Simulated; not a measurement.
# Na2Se4Sb2, HSE06: a self-consistent calculation at fixed positions

Program: an electronic-structure code (development build), plane waves with its own PAW datasets. The cell is a known structure type with other elements put in, at an estimated volume. It was generated, and needn't be a real material.

## Input

Lengths are in Å, energies in eV and positions fractional. Keys for the starting density, mixing and convergence are left out.

```yaml
crystal:
  lattice:
    - [6.002933, 0.0, 0.0]
    - [-0.007334, 5.999843, 0.0]
    - [-2.801932, -2.807607, 5.813894]
  atoms:
    - { symbol: Na, position: [0.3684, 0.6338, 0.7495] }
    - { symbol: Na, position: [0.6316, 0.3662, 0.2505] }
    - { symbol: Se, position: [0.3091, 0.1319, 0.7399] }
    - { symbol: Se, position: [0.6909, 0.8681, 0.2601] }
    - { symbol: Sb, position: [0.10271, 0.89721, 0.25] }
    - { symbol: Sb, position: [0.89729, 0.10279, 0.75] }
    - { symbol: Se, position: [0.1319, 0.3093, 0.2406] }
    - { symbol: Se, position: [0.8681, 0.6907, 0.7594] }
kpoints:
  mp_grid: { grid: [2, 2, 2], shift: [0, 0, 0] }
magnetization:
  spin_polarized: false
scf:
  occupations: { method: fermi_dirac }
hamiltonian:
  pseudopotentials: { kind: paw }
  xc: hse06
basis:
  ecutwfc: 420
```

## Result

The hybrid ran on the mesh above. Its free energy and density were then corrected to a 4×4×3 mesh, by adding the change that a PBE run showed between the two meshes.

- Free energy: -37838.0493 eV per cell, -4729.7562 eV per atom (its zero depends on the PAW datasets)
- Valence electrons: 112
- k-points at the start of the run: 8
- Spin: not polarised

Electrons near each atom are the smooth valence density's integral over a sphere (radii in Å: Na 1.40, Se 1.40, Sb 1.40). The spheres may overlap, only waves up to 11 Å⁻¹ are summed, and the values aren't ionic charges.

| Atom | Electrons |
|---|---|
| Na 1 | 8.24 |
| Na 2 | 8.24 |
| Se 3 | 15.11 |
| Se 4 | 15.11 |
| Sb 5 | 13.02 |
| Sb 6 | 13.02 |
| Se 7 | 15.11 |
| Se 8 | 15.11 |

Long-wave Fourier components of the smooth valence density, as the integral over the cell of the density times exp(-iG·r), in electrons:

| h k l | d, Å | Re | Im |
|---|---|---|---|
| 0 0 1 | 5.814 | -0.17 | 0.00 |
| 1 0 0 | 5.406 | 17.6 | 0.00 |
| 0 1 0 | 5.403 | 17.7 | 0.00 |
| 1 0 -1 | 5.260 | -0.66 | 0.00 |
| 0 1 -1 | 5.259 | 0.83 | 0.00 |
| 1 -1 0 | 4.246 | 27.6 | 0.00 |
| 1 1 -1 | 4.236 | -0.18 | 0.00 |
| 1 1 0 | 3.503 | -10.7 | 0.00 |
| 1 -1 1 | 3.430 | 9.69 | 0.00 |
| 1 -1 -1 | 3.428 | -9.77 | 0.00 |
| 1 1 -2 | 3.349 | 12.3 | 0.00 |
| 1 0 1 | 3.307 | 4.71 | 0.00 |
| 0 1 1 | 3.305 | -4.81 | 0.00 |
| 0 1 -2 | 3.207 | -8.16 | 0.00 |

This state isn't known to be the ground state.
